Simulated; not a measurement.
# NaCl, a composed functional: a self-consistent calculation at fixed positions

Program: an electronic-structure code (development build), plane waves with its own PAW datasets. The cell matches entry 9003313 of the Crystallography Open Database, at 0.961 times its volume per atom.

## Input

Lengths are in Å, energies in eV and positions fractional. Keys for the starting density, mixing and convergence are left out.

```yaml
crystal:
  lattice:
    - [0.0, 2.84365661, 2.84365661]
    - [2.84365661, 0.0, 2.84365661]
    - [2.84365661, 2.84365661, 0.0]
  atoms:
    - { symbol: Na, position: [0.0, 0.0, 0.0] }
    - { symbol: Cl, position: [0.5, 0.5, 0.5] }
kpoints:
  mp_grid: { grid: [6, 6, 6], shift: [0.0, 0.0, 0.0] }
magnetization:
  spin_polarized: false
scf:
  occupations: { method: fermi_dirac, width: 0.0316 }
  lower_state_search: "off"
hamiltonian:
  pseudopotentials: { kind: paw }
  xc:
    exchange: { pbe: { weight: 1.0, kappa: 0.49, mu: 0.1551 } }
    correlation: lda
basis:
  ecutwfc: 420
```

## Result

- Free energy: -2573.2131 eV per cell, -1286.6066 eV per atom (its zero depends on the PAW datasets)
- Energy extrapolated to zero smearing: -2573.2131 eV per cell
- Valence electrons: 16
- k-points at the start of the run: 16
- Spin: not polarised

Electrons near each atom are the smooth valence density's integral over a sphere (radii in Å: Na 1.40, Cl 1.28). The spheres may overlap, only waves up to 11 Å⁻¹ are summed, and the values aren't ionic charges.

| Atom | Electrons |
|---|---|
| Na 1 | 8.24 |
| Cl 2 | 6.25 |

Long-wave Fourier components of the smooth valence density, as its integral over the cell times exp(-iG·r), in electrons:

| h k l | d, Å | Re | Im |
|---|---|---|---|
| 0 0 1 | 3.284 | 2.86 | 0.00 |
| 0 1 0 | 3.284 | 2.86 | 0.00 |
| 1 0 0 | 3.284 | 2.86 | 0.00 |
| 1 1 1 | 3.284 | 2.86 | 0.00 |
| 0 1 1 | 2.844 | 9.79 | 0.00 |
| 1 0 1 | 2.844 | 9.79 | 0.00 |
| 1 1 0 | 2.844 | 9.79 | 0.00 |
| 0 1 -1 | 2.011 | 6.75 | 0.00 |
| 1 0 -1 | 2.011 | 6.75 | 0.00 |
| 1 1 2 | 2.011 | 6.75 | 0.00 |
| 1 2 1 | 2.011 | 6.75 | 0.00 |
| 1 -1 0 | 2.011 | 6.75 | 0.00 |
| 2 1 1 | 2.011 | 6.75 | 0.00 |
| 0 1 2 | 1.715 | 3.98 | 0.00 |

This state isn't known to be the ground state.
